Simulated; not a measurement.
# O6N2Rb6, a composed functional: a self-consistent calculation at fixed positions

Program: an electronic-structure code (development build), plane waves with its own PAW datasets. The cell is a known structure type with other elements put in, at an estimated volume. It was generated, and needn't be a real material.

## Input

Lengths are in Å, energies in eV and positions fractional. Keys for the starting density, mixing and convergence are left out.

```yaml
crystal:
  lattice:
    - [0.0, 7.648922, 0.0]
    - [7.648922, 0.0, 0.0]
    - [3.824461, 3.824461, -5.50493]
  atoms:
    - { symbol: O, position: [0.0, 0.0, 0.0] }
    - { symbol: O, position: [0.5, 0.5, 0.0] }
    - { symbol: O, position: [0.831, 0.331, 0.538] }
    - { symbol: O, position: [0.331, 0.631, 0.538] }
    - { symbol: O, position: [0.631, 0.131, 0.538] }
    - { symbol: O, position: [0.131, 0.831, 0.538] }
    - { symbol: "N", position: [0.294, 0.794, 0.412] }
    - { symbol: "N", position: [0.794, 0.294, 0.412] }
    - { symbol: Rb, position: [0.25, 0.25, 0.5] }
    - { symbol: Rb, position: [0.75, 0.75, 0.5] }
    - { symbol: Rb, position: [0.8, 0.3, 0.0] }
    - { symbol: Rb, position: [0.3, 0.2, 0.0] }
    - { symbol: Rb, position: [0.2, 0.7, 0.0] }
    - { symbol: Rb, position: [0.7, 0.8, 0.0] }
kpoints:
  mp_grid: { grid: [3, 3, 3], shift: [0.0, 0.0, 0.5] }
magnetization:
  spin_polarized: false
scf:
  occupations: { method: cold, width: 0.0151 }
  lower_state_search: "off"
hamiltonian:
  pseudopotentials: { kind: paw }
  xc: { exchange: r2scan, correlation: pbe }
basis:
  ecutwfc: 500
```

## Result

- Free energy: -23845.2660 eV per cell, -1703.2333 eV per atom (its zero depends on the PAW datasets)
- Energy extrapolated to zero smearing: -23845.2660 eV per cell
- Valence electrons: 100
- k-points at the start of the run: 6
- Spin: not polarised

Electrons near each atom are the smooth valence density's integral over a sphere (radii in Å: O 0.95, N 1.02, Rb 1.40). The spheres may overlap, only waves up to 11 Å⁻¹ are summed, and the values aren't ionic charges.

| Atom | Electrons |
|---|---|
| O 1 | 5.59 |
| O 2 | 5.59 |
| O 3 | 5.92 |
| O 4 | 5.92 |
| O 5 | 5.92 |
| O 6 | 5.92 |
| N 7 | 5.80 |
| N 8 | 5.80 |
| Rb 9 | 7.50 |
| Rb 10 | 7.50 |
| Rb 11 | 7.50 |
| Rb 12 | 7.50 |
| Rb 13 | 7.50 |
| Rb 14 | 7.50 |

Long-wave Fourier components of the smooth valence density, as its integral over the cell times exp(-iG·r), in electrons:

| h k l | d, Å | Re | Im |
|---|---|---|---|
| 0 0 1 | 5.505 | -2.95 | 0.69 |
| 1 1 1 | 5.409 | 0.05 | 0.00 |
| 1 -1 0 | 5.409 | 0.05 | 0.00 |
| 1 1 0 | 3.858 | 16.9 | -0.90 |
| 1 1 2 | 3.858 | 16.9 | 0.90 |
| 1 -1 1 | 3.858 | 16.9 | 0.90 |
| 1 -1 -1 | 3.858 | 16.9 | -0.90 |
| 0 2 1 | 3.825 | 17.9 | 0.00 |
| 2 0 1 | 3.825 | 17.9 | 0.00 |
| 1 2 1 | 3.267 | -9.22 | -10.6 |
| 1 2 2 | 3.267 | -9.22 | 10.6 |
| 1 -2 0 | 3.267 | 9.22 | -10.6 |
| 1 -2 -1 | 3.267 | 9.22 | 10.6 |
| 2 1 1 | 3.267 | 9.22 | 10.6 |

This state isn't known to be the ground state.
